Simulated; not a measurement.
# CoFe3N, B3LYP: a self-consistent calculation at fixed positions

Program: an electronic-structure code (development build), plane waves with its own PAW datasets. The cell is a known structure type with other elements put in, at an estimated volume. It was generated, and needn't be a real material.

## Input

Lengths are in Å, energies in eV and positions fractional. Keys for the starting density, mixing and convergence are left out.

```yaml
crystal:
  lattice:
    - [3.625412, 0.0, 0.0]
    - [0.0, 3.625412, 0.0]
    - [0.0, 0.0, 3.625412]
  atoms:
    - { symbol: Co, position: [0.0, 0.0, 0.0], spin: 3.0 }
    - { symbol: Fe, position: [0.0, 0.5, 0.5], spin: 4.0 }
    - { symbol: Fe, position: [0.5, 0.0, 0.5], spin: 4.0 }
    - { symbol: Fe, position: [0.5, 0.5, 0.0], spin: 4.0 }
    - { symbol: "N", position: [0.5, 0.5, 0.5] }
kpoints:
  mp_grid: { grid: [5, 5, 5], shift: [0, 0, 0] }
magnetization:
  spin_polarized: true
scf:
  occupations: { method: fermi_dirac }
hamiltonian:
  pseudopotentials: { kind: paw }
  xc: b3lyp
basis:
  ecutwfc: 420
```

## Result

- Free energy: -18973.9604 eV per cell, -3794.7921 eV per atom (its zero depends on the PAW datasets)
- Energy extrapolated to zero smearing: -18973.9525 eV per cell
- Valence electrons: 70
- k-points at the start of the run: 10
- Spin: collinear
- Total spin moment of the cell: about 10.0 μB

Electrons near each atom are the smooth valence density's integral over a sphere (radii in Å: Co 1.39, Fe 1.40, N 1.02). The spheres may overlap, only waves up to 11 Å⁻¹ are summed, and the values aren't ionic charges. The spin moments are the program's own, from other spheres that don't overlap.

| Atom | Electrons | Spin moment, μB |
|---|---|---|
| Co 1 | 16.82 | 2.04 |
| Fe 2 | 16.94 | 2.54 |
| Fe 3 | 16.95 | 2.52 |
| Fe 4 | 16.94 | 2.51 |
| N 5 | 5.64 | 0.09 |

Long-wave Fourier components of the smooth valence density, as its integral over the cell times exp(-iG·r), in electrons:

| h k l | d, Å | Re | Im |
|---|---|---|---|
| 0 0 1 | 3.625 | -2.63 | 0.00 |
| 0 1 0 | 3.625 | -2.64 | 0.00 |
| 1 0 0 | 3.625 | -2.65 | 0.00 |
| 0 1 1 | 2.564 | 4.09 | 0.00 |
| 0 1 -1 | 2.564 | 4.09 | 0.00 |
| 1 0 1 | 2.564 | 4.09 | 0.00 |
| 1 0 -1 | 2.564 | 4.09 | 0.00 |
| 1 1 0 | 2.564 | 4.07 | 0.00 |
| 1 -1 0 | 2.564 | 4.07 | 0.00 |
| 1 1 1 | 2.093 | 33.9 | 0.00 |
| 1 1 -1 | 2.093 | 33.9 | 0.00 |
| 1 -1 1 | 2.093 | 33.9 | 0.00 |
| 1 -1 -1 | 2.093 | 33.9 | 0.00 |
| 0 0 2 | 1.813 | 33.3 | 0.00 |

This state isn't known to be the ground state. A hybrid can settle in a wrong state on a partly filled d or f shell, so these values are doubtful.
